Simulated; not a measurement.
# Mo2Al2B2, PBE: a self-consistent calculation at fixed positions

Program: an electronic-structure code (development build), plane waves with its own PAW datasets. The cell is strained, with displaced atoms. It was generated, and needn't be a real material.

## Input

Lengths are in Å, energies in eV and positions fractional. Keys for the starting density, mixing and convergence are left out.

```yaml
crystal:
  lattice:
    - [3.175378, -0.003569, -0.012132]
    - [1.595458, -6.83998, -0.00034]
    - [0.011717, 0.00254, -3.051179]
  atoms:
    - { symbol: Mo, position: [0.151696, 0.840927, 0.710185] }
    - { symbol: Mo, position: [0.984976, 0.144051, 0.304739] }
    - { symbol: Al, position: [0.353072, 0.3435, 0.761551] }
    - { symbol: Al, position: [0.677281, 0.584954, 0.272377] }
    - { symbol: B, position: [0.492819, 0.060895, 0.818906] }
    - { symbol: B, position: [0.498172, 0.911477, 0.143874] }
kpoints:
  mp_grid: { grid: [6, 3, 6], shift: [0.0, 0.0, 0.0] }
magnetization:
  spin_polarized: false
scf:
  occupations: { method: gaussian, width: 0.0127 }
hamiltonian:
  pseudopotentials: { kind: paw }
  xc: pbe
basis:
  ecutwfc: 420
```

## Result

- Free energy: -11296.8940 eV per cell, -1882.8157 eV per atom (its zero depends on the PAW datasets)
- Energy extrapolated to zero smearing: -11296.8939 eV per cell
- Valence electrons: 40
- k-points at the start of the run: 56
- Spin: not polarised

Electrons near each atom are the smooth valence density's integral over a sphere (radii in Å: Mo 1.40, Al 1.40, B 1.15). The spheres may overlap, only waves up to 11 Å⁻¹ are summed, and the values aren't ionic charges.

| Atom | Electrons |
|---|---|
| Mo 1 | 13.63 |
| Mo 2 | 13.54 |
| Al 3 | 2.86 |
| Al 4 | 2.40 |
| B 5 | 4.01 |
| B 6 | 4.13 |

Long-wave Fourier components of the smooth valence density, as the integral over the cell of the density times exp(-iG·r), in electrons:

| h k l | d, Å | Re | Im |
|---|---|---|---|
| 0 1 0 | 6.838 | 15.8 | 0.34 |
| 0 2 0 | 3.419 | -3.69 | -0.12 |
| 1 1 0 | 3.095 | 10.6 | -5.93 |
| 1 0 0 | 3.091 | 8.91 | -5.97 |
| 0 0 1 | 3.051 | -3.11 | 0.45 |
| 0 1 -1 | 2.788 | 8.50 | 0.65 |
| 0 1 1 | 2.785 | -10.8 | 0.55 |
| 1 2 0 | 2.608 | 1.40 | -0.96 |
| 1 -1 0 | 2.603 | -0.54 | -0.65 |
| 0 3 0 | 2.279 | -9.91 | -1.30 |
| 0 2 -1 | 2.278 | 10.1 | 1.51 |
| 0 2 1 | 2.275 | -7.05 | 0.08 |
| 1 1 1 | 2.180 | -7.36 | 2.44 |
| 1 0 1 | 2.180 | 1.03 | -1.24 |

This state isn't known to be the ground state.
